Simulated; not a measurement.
# Si6Ag4Sr6, a composed functional: a self-consistent calculation at fixed positions

Program: an electronic-structure code (development build), plane waves with its own PAW datasets. The cell is a known structure type with other elements put in, at an estimated volume. It was generated, and needn't be a real material.

## Input

Lengths are in Å, energies in eV and positions fractional. Keys for the starting density, mixing and convergence are left out.

```yaml
crystal:
  lattice:
    - [6.881849, 0.0, 0.0]
    - [0.0, 6.881849, 0.0]
    - [0.0, 0.0, 7.005734]
  atoms:
    - { symbol: Si, position: [0.25, 0.25, 0.25] }
    - { symbol: Si, position: [0.25, 0.25, 0.75] }
    - { symbol: Si, position: [0.75, 0.75, 0.75] }
    - { symbol: Si, position: [0.75, 0.75, 0.25] }
    - { symbol: Ag, position: [0.0, 0.0, 0.0] }
    - { symbol: Ag, position: [0.5, 0.0, 0.5] }
    - { symbol: Ag, position: [0.5, 0.5, 0.0] }
    - { symbol: Ag, position: [0.0, 0.5, 0.5] }
    - { symbol: Sr, position: [0.0, 0.0, 0.5] }
    - { symbol: Sr, position: [0.5, 0.0, 0.0] }
    - { symbol: Sr, position: [0.5, 0.5, 0.5] }
    - { symbol: Sr, position: [0.0, 0.5, 0.0] }
    - { symbol: Si, position: [0.25, 0.75, 0.25] }
    - { symbol: Si, position: [0.75, 0.25, 0.75] }
    - { symbol: Sr, position: [0.75, 0.25, 0.25] }
    - { symbol: Sr, position: [0.25, 0.75, 0.75] }
kpoints:
  mp_grid: { grid: [3, 3, 3], shift: [0.0, 0.0, 0.0] }
magnetization:
  spin_polarized: false
scf:
  occupations: { method: methfessel_paxton, width: 0.0306 }
  lower_state_search: "off"
hamiltonian:
  pseudopotentials: { kind: paw }
  xc: { exchange: rpbe, correlation: vwn5 }
basis:
  ecutwfc: 420
```

## Result

- Free energy: -56087.1900 eV per cell, -3505.4494 eV per atom (its zero depends on the PAW datasets)
- Energy extrapolated to zero smearing: -56087.1905 eV per cell
- Valence electrons: 160
- k-points at the start of the run: 6
- Spin: not polarised

Electrons near each atom are the smooth valence density's integral over a sphere (radii in Å: Si 1.40, Ag 1.40, Sr 1.40). The spheres may overlap, only waves up to 11 Å⁻¹ are summed, and the values aren't ionic charges.

| Atom | Electrons |
|---|---|
| Si 1 | 3.17 |
| Si 2 | 3.17 |
| Si 3 | 3.17 |
| Si 4 | 3.17 |
| Ag 5 | 18.11 |
| Ag 6 | 18.11 |
| Ag 7 | 18.11 |
| Ag 8 | 18.11 |
| Sr 9 | 8.29 |
| Sr 10 | 8.29 |
| Sr 11 | 8.29 |
| Sr 12 | 8.29 |
| Si 13 | 3.15 |
| Si 14 | 3.15 |
| Sr 15 | 8.29 |
| Sr 16 | 8.29 |

Long-wave Fourier components of the smooth valence density, as its integral over the cell times exp(-iG·r), in electrons:

| h k l | d, Å | Re | Im |
|---|---|---|---|
| 0 1 1 | 4.909 | -8.98 | 0.00 |
| 0 1 -1 | 4.909 | 8.98 | 0.00 |
| 1 0 1 | 4.909 | 8.98 | 0.00 |
| 1 0 -1 | 4.909 | -8.98 | 0.00 |
| 1 1 0 | 4.866 | 8.86 | 0.00 |
| 1 -1 0 | 4.866 | -8.86 | 0.00 |
| 1 1 1 | 3.997 | 35.2 | 0.00 |
| 1 1 -1 | 3.997 | 35.2 | 0.00 |
| 1 -1 1 | 3.997 | 35.2 | 0.00 |
| 1 -1 -1 | 3.997 | 35.2 | 0.00 |
| 0 0 2 | 3.503 | 57.3 | 0.00 |
| 0 2 0 | 3.441 | 56.8 | 0.00 |
| 2 0 0 | 3.441 | 56.8 | 0.00 |
| 1 1 2 | 2.843 | -6.61 | 0.00 |

This state isn't known to be the ground state.
